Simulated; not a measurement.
# Te4CdAl2, PBE: a self-consistent calculation at fixed positions

Program: an electronic-structure code (development build), plane waves with its own PAW datasets. The cell matches entry 1537370 of the Crystallography Open Database, at 1.038 times its volume per atom.

## Input

Lengths are in Å, energies in eV and positions fractional. Keys for the starting density, mixing and convergence are left out.

```yaml
crystal:
  lattice:
    - [0.0, 6.086308, 0.0]
    - [6.086308, 0.0, 0.0]
    - [3.043154, 3.043154, -6.181485]
  atoms:
    - { symbol: Te, position: [0.375, 0.375, 0.75] }
    - { symbol: Te, position: [0.625, 0.125, 0.25] }
    - { symbol: Te, position: [0.875, 0.875, 0.75] }
    - { symbol: Te, position: [0.125, 0.625, 0.25] }
    - { symbol: Cd, position: [0.0, 0.0, 0.0] }
    - { symbol: Al, position: [0.75, 0.25, 0.5] }
    - { symbol: Al, position: [0.5, 0.5, 0.0] }
kpoints:
  mp_grid: { grid: [4, 4, 3], shift: [0.0, 0.0, 0.0] }
magnetization:
  spin_polarized: false
scf:
  occupations: { method: gaussian, width: 0.2522 }
  lower_state_search: "off"
hamiltonian:
  pseudopotentials: { kind: paw }
  xc: pbe
basis:
  ecutwfc: 420
```

## Result

- Free energy: -37251.9016 eV per cell, -5321.7002 eV per atom (its zero depends on the PAW datasets)
- Energy extrapolated to zero smearing: -37251.9016 eV per cell
- Valence electrons: 90
- k-points at the start of the run: 26
- Spin: not polarised

Electrons near each atom are the smooth valence density's integral over a sphere (radii in Å: Te 1.40, Cd 1.40, Al 1.40). The spheres may overlap, only waves up to 11 Å⁻¹ are summed, and the values aren't ionic charges.

| Atom | Electrons |
|---|---|
| Te 1 | 14.23 |
| Te 2 | 14.23 |
| Te 3 | 14.23 |
| Te 4 | 14.23 |
| Cd 5 | 18.97 |
| Al 6 | 2.04 |
| Al 7 | 2.03 |

Long-wave Fourier components of the smooth valence density, as its integral over the cell times exp(-iG·r), in electrons:

| h k l | d, Å | Re | Im |
|---|---|---|---|
| 0 0 1 | 6.181 | 17.9 | 0.00 |
| 0 1 0 | 5.460 | 15.7 | -1.67 |
| 0 1 1 | 5.460 | 15.7 | 1.67 |
| 1 0 0 | 5.460 | 15.7 | 1.67 |
| 1 0 1 | 5.460 | 15.7 | -1.67 |
| 1 1 1 | 4.304 | 16.0 | 0.00 |
| 1 -1 0 | 4.304 | 16.0 | 0.00 |
| 1 1 0 | 3.532 | 16.4 | 42.9 |
| 1 1 2 | 3.532 | 16.4 | -42.9 |
| 1 -1 1 | 3.532 | 16.4 | 42.9 |
| 1 -1 -1 | 3.532 | 16.4 | -42.9 |
| 0 1 2 | 3.412 | 13.8 | -0.58 |
| 0 1 -1 | 3.412 | 13.8 | 0.58 |
| 1 0 2 | 3.412 | 13.8 | 0.58 |

This state isn't known to be the ground state.
